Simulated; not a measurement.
# Li2GeMg, a composed functional: a self-consistent calculation at fixed positions

Program: an electronic-structure code (development build), plane waves with its own PAW datasets. The cell is a known structure type with other elements put in, at an estimated volume. It was generated, and needn't be a real material.

## Input

Lengths are in Å, energies in eV and positions fractional. Keys for the starting density, mixing and convergence are left out.

```yaml
crystal:
  lattice:
    - [0.0, 3.04237, 3.04237]
    - [3.04237, 0.0, 3.04237]
    - [3.04237, 3.04237, 0.0]
  atoms:
    - { symbol: Li, position: [0.25, 0.25, 0.25] }
    - { symbol: Li, position: [0.5, 0.5, 0.5] }
    - { symbol: Ge, position: [0.0, 0.0, 0.0] }
    - { symbol: Mg, position: [0.75, 0.75, 0.75] }
kpoints:
  mp_grid: { grid: [3, 3, 3], shift: [0, 0, 0] }
magnetization:
  spin_polarized: false
scf:
  occupations: { method: fermi_dirac }
hamiltonian:
  pseudopotentials: { kind: paw }
  xc:
    exchange: pbe
    correlation: pbe
    exx: { coeff: 0.172, omega: 0.329 }
basis:
  ecutwfc: 420
```

## Result

The hybrid ran on the mesh above. Its free energy and density were then corrected to a 5×5×5 mesh, by adding the change that a PBE run showed between the two meshes.

- Free energy: -6630.1088 eV per cell, -1657.5272 eV per atom (its zero depends on the PAW datasets)
- Valence electrons: 30
- k-points at the start of the run: 4
- Spin: not polarised

Electrons near each atom are the smooth valence density's integral over a sphere (radii in Å: Li 1.40, Ge 1.40, Mg 1.40). The spheres may overlap, only waves up to 11 Å⁻¹ are summed, and the values aren't ionic charges.

| Atom | Electrons |
|---|---|
| Li 1 | 3.05 |
| Li 2 | 2.82 |
| Ge 3 | 13.16 |
| Mg 4 | 9.26 |

Long-wave Fourier components of the smooth valence density, as its integral over the cell times exp(-iG·r), in electrons:

| h k l | d, Å | Re | Im |
|---|---|---|---|
| 0 0 1 | 3.513 | 8.64 | 5.53 |
| 0 1 0 | 3.513 | 8.64 | 5.53 |
| 1 0 0 | 3.513 | 8.64 | 5.53 |
| 1 1 1 | 3.513 | 8.64 | -5.53 |
| 0 1 1 | 3.042 | 2.63 | 0.00 |
| 1 0 1 | 3.042 | 2.63 | 0.00 |
| 1 1 0 | 3.042 | 2.63 | 0.00 |
| 1 2 1 | 2.151 | 16.7 | 0.00 |
| 2 1 1 | 2.151 | 16.7 | 0.00 |
| 0 1 -1 | 2.151 | 16.7 | 0.00 |
| 1 0 -1 | 2.151 | 16.7 | 0.00 |
| 1 1 2 | 2.151 | 16.7 | 0.00 |
| 1 -1 0 | 2.151 | 16.7 | 0.00 |
| 0 1 2 | 1.835 | 5.27 | -4.01 |

This state isn't known to be the ground state.
